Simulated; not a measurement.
# PtSb2, r2SCAN with spin-orbit coupling: a self-consistent calculation at fixed positions

Program: an electronic-structure code (development build), plane waves with its own PAW datasets. The cell is a known structure type with other elements put in, then strained and with its atoms displaced. It was generated, and needn't be a real material.

## Input

Lengths are in Å, energies in eV and positions fractional. Keys for the starting density, mixing and convergence are left out.

```yaml
crystal:
  lattice:
    - [0.03995, 3.268058, 3.304391]
    - [3.206503, 0.122938, 3.221403]
    - [3.293529, 3.272096, 0.035912]
  atoms:
    - { symbol: Pt, position: [0.014878, 0.973948, 0.018296] }
    - { symbol: Sb, position: [0.2218, 0.251895, 0.246292] }
    - { symbol: Sb, position: [0.719137, 0.767433, 0.778889] }
kpoints:
  mp_grid: { grid: [5, 5, 5], shift: [0.5, 0.0, 0.0] }
magnetization:
  noncollinear: true
  spin_orbit: true
scf:
  occupations: { method: fermi_dirac }
hamiltonian:
  pseudopotentials: { kind: paw_fr }
  xc: r2scan
basis:
  ecutwfc: 500
```

## Result

- Free energy: -25488.8597 eV per cell, -8496.2866 eV per atom (its zero depends on the PAW datasets)
- Energy extrapolated to zero smearing: -25488.8420 eV per cell
- Valence electrons: 48
- k-points at the start of the run: 63
- Spin: spinor wavefunctions, with every site's spin moment under 0.01 μB

Electrons near each atom are the smooth valence density's integral over a sphere (radii in Å: Pt 1.40, Sb 1.40). The spheres may overlap, only waves up to 11 Å⁻¹ are summed, and the values aren't ionic charges.

| Atom | Electrons |
|---|---|
| Pt 1 | 17.17 |
| Sb 2 | 13.18 |
| Sb 3 | 13.16 |

Long-wave Fourier components of the smooth valence density, as its integral over the cell times exp(-iG·r), in electrons:

| h k l | d, Å | Re | Im |
|---|---|---|---|
| 1 1 1 | 3.803 | 10.1 | -0.72 |
| 0 0 1 | 3.747 | 14.9 | -1.65 |
| 1 0 0 | 3.740 | 12.7 | -1.25 |
| 0 1 0 | 3.614 | 13.5 | 2.01 |
| 1 1 0 | 3.243 | -7.06 | -1.52 |
| 0 1 1 | 3.228 | -6.79 | 3.15 |
| 1 0 1 | 3.205 | -7.21 | -4.35 |
| 2 1 1 | 2.323 | 21.4 | 1.99 |
| 1 1 2 | 2.321 | 21.4 | -1.74 |
| 1 0 -1 | 2.306 | 21.2 | 3.72 |
| 1 2 1 | 2.270 | 21.0 | 0.75 |
| 0 1 -1 | 2.238 | 20.6 | 2.37 |
| 1 -1 0 | 2.230 | 20.1 | 1.25 |
| 2 1 2 | 1.975 | 8.60 | -1.17 |

This state isn't known to be the ground state.
